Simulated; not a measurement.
# Mn4Ge4Ca4, BLYP: a self-consistent calculation at fixed positions

Program: an electronic-structure code (development build), plane waves with its own PAW datasets. The cell is a known structure type with other elements put in, then strained and with its atoms displaced. It was generated, and needn't be a real material.

## Input

Lengths are in Å, energies in eV and positions fractional. Keys for the starting density, mixing and convergence are left out.

```yaml
crystal:
  lattice:
    - [6.893209, -0.045536, -0.028743]
    - [-0.026553, 4.060062, 0.023473]
    - [-0.033342, 0.046694, 8.061239]
  atoms:
    - { symbol: Mn, position: [0.137033, 0.255031, 0.050016] }
    - { symbol: Mn, position: [0.330761, 0.819184, 0.551798] }
    - { symbol: Mn, position: [0.623323, 0.244188, 0.454695] }
    - { symbol: Mn, position: [0.873682, 0.697293, 0.933571] }
    - { symbol: Ge, position: [0.272919, 0.211946, 0.377107] }
    - { symbol: Ge, position: [0.253447, 0.758385, 0.886731] }
    - { symbol: Ge, position: [0.782841, 0.25657, 0.118347] }
    - { symbol: Ge, position: [0.728102, 0.757311, 0.618829] }
    - { symbol: Ca, position: [0.003711, 0.263546, 0.695336] }
    - { symbol: Ca, position: [0.436849, 0.750394, 0.180535] }
    - { symbol: Ca, position: [0.507612, 0.250862, 0.818108] }
    - { symbol: Ca, position: [0.985953, 0.747602, 0.318616] }
kpoints:
  mp_grid: { grid: [3, 5, 3], shift: [0.5, 0.0, 0.0] }
magnetization:
  spin_polarized: false
scf:
  occupations: { method: fermi_dirac }
  lower_state_search: "off"
hamiltonian:
  pseudopotentials: { kind: paw }
  xc: blyp
basis:
  ecutwfc: 420
```

## Result

- Free energy: -40134.7005 eV per cell, -3344.5584 eV per atom (its zero depends on the PAW datasets)
- Energy extrapolated to zero smearing: -40134.3508 eV per cell
- Valence electrons: 156
- k-points at the start of the run: 23
- Spin: not polarised

Electrons near each atom are the smooth valence density's integral over a sphere (radii in Å: Mn 1.40, Ge 1.40, Ca 1.40). The spheres may overlap, only waves up to 11 Å⁻¹ are summed, and the values aren't ionic charges.

| Atom | Electrons |
|---|---|
| Mn 1 | 14.52 |
| Mn 2 | 14.55 |
| Mn 3 | 14.41 |
| Mn 4 | 14.42 |
| Ge 5 | 13.40 |
| Ge 6 | 13.24 |
| Ge 7 | 13.07 |
| Ge 8 | 13.12 |
| Ca 9 | 8.65 |
| Ca 10 | 8.68 |
| Ca 11 | 8.66 |
| Ca 12 | 8.61 |

Long-wave Fourier components of the smooth valence density, as the integral over the cell of the density times exp(-iG·r), in electrons:

| h k l | d, Å | Re | Im |
|---|---|---|---|
| 0 0 1 | 8.061 | 0.73 | 1.70 |
| 1 0 0 | 6.893 | 1.51 | -5.73 |
| 1 0 -1 | 5.260 | 27.0 | -0.53 |
| 1 0 1 | 5.218 | 19.9 | -1.32 |
| 0 1 0 | 4.060 | 3.87 | -1.47 |
| 0 0 2 | 4.030 | 22.6 | 1.80 |
| 0 1 1 | 3.643 | -30.4 | -1.75 |
| 0 1 -1 | 3.609 | 8.79 | 0.73 |
| 1 -1 0 | 3.518 | -9.67 | -10.7 |
| 1 0 -2 | 3.492 | -18.8 | -0.31 |
| 1 1 0 | 3.478 | -3.60 | -7.94 |
| 1 0 2 | 3.467 | 16.7 | -3.26 |
| 2 0 0 | 3.446 | -24.8 | 8.02 |
| 1 -1 -1 | 3.241 | -0.95 | 7.59 |

This state isn't known to be the ground state. Spin polarisation was switched off, and a magnetic state may lie much lower.
